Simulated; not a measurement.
# Si6Rh3Lu2, a composed functional: a self-consistent calculation at fixed positions

Program: an electronic-structure code (development build), plane waves with its own PAW datasets. The cell is a known structure type with other elements put in, then strained and with its atoms displaced. It was generated, and needn't be a real material.

## Input

Lengths are in Å, energies in eV and positions fractional. Keys for the starting density, mixing and convergence are left out.

```yaml
crystal:
  lattice:
    - [4.524552, 5.113256, -0.139316]
    - [4.436149, -5.035051, -0.048515]
    - [0.084659, 0.036205, -4.054309]
  atoms:
    - { symbol: Si, position: [0.386459, 0.056243, 0.529862] }
    - { symbol: Si, position: [0.597749, 0.920265, 0.474322] }
    - { symbol: Si, position: [0.079553, 0.401225, 0.499429] }
    - { symbol: Si, position: [0.920871, 0.614065, 0.505844] }
    - { symbol: Rh, position: [0.995584, 0.004159, 0.508683] }
    - { symbol: Si, position: [0.399735, 0.381281, 0.498062] }
    - { symbol: Si, position: [0.612319, 0.61183, 0.532808] }
    - { symbol: Rh, position: [0.220028, 0.225903, 0.996638] }
    - { symbol: Rh, position: [0.769657, 0.765449, 0.017707] }
    - { symbol: Lu, position: [0.285186, 0.717936, 0.002538] }
    - { symbol: Lu, position: [0.722829, 0.269282, 0.984084] }
kpoints:
  mp_grid: { grid: [3, 3, 5], shift: [0.5, 0.5, 0.5] }
magnetization:
  spin_polarized: false
scf:
  occupations: { method: gaussian, width: 0.0358 }
  lower_state_search: "off"
hamiltonian:
  pseudopotentials: { kind: paw }
  xc: { exchange: { slater: 0.69, b88: 0.31 }, correlation: pbe }
basis:
  ecutwfc: 420
```

## Result

- Free energy: -51554.2353 eV per cell, -4686.7487 eV per atom (its zero depends on the PAW datasets)
- Energy extrapolated to zero smearing: -51554.2341 eV per cell
- Valence electrons: 125
- k-points at the start of the run: 23
- Spin: not polarised

Electrons near each atom are the smooth valence density's integral over a sphere (radii in Å: Si 1.40, Rh 1.40, Lu 1.40). The spheres may overlap, only waves up to 11 Å⁻¹ are summed, and the values aren't ionic charges.

| Atom | Electrons |
|---|---|
| Si 1 | 4.20 |
| Si 2 | 4.30 |
| Si 3 | 4.07 |
| Si 4 | 4.20 |
| Rh 5 | 16.14 |
| Si 6 | 4.25 |
| Si 7 | 4.48 |
| Rh 8 | 16.34 |
| Rh 9 | 16.42 |
| Lu 10 | 22.76 |
| Lu 11 | 22.72 |

Long-wave Fourier components of the smooth valence density, as its integral over the cell times exp(-iG·r), in electrons:

| h k l | d, Å | Re | Im |
|---|---|---|---|
| 1 0 0 | 6.770 | 7.04 | 0.74 |
| 0 1 0 | 6.658 | 8.07 | -0.02 |
| 1 -1 0 | 5.073 | 3.75 | 3.21 |
| 1 1 0 | 4.477 | 20.5 | -1.29 |
| 0 0 1 | 4.051 | 40.5 | 1.73 |
| 1 0 1 | 3.544 | -13.8 | -0.10 |
| 0 1 1 | 3.491 | -9.21 | 0.07 |
| 0 1 -1 | 3.431 | -16.5 | -0.27 |
| 1 0 -1 | 3.412 | -12.7 | -0.25 |
| 2 0 0 | 3.385 | -41.1 | 0.94 |
| 0 2 0 | 3.329 | -42.1 | -4.37 |
| 1 -1 1 | 3.193 | -21.0 | 0.25 |
| 2 -1 0 | 3.182 | 31.5 | -0.40 |
| 1 -2 0 | 3.146 | 27.8 | -0.88 |

This state isn't known to be the ground state.
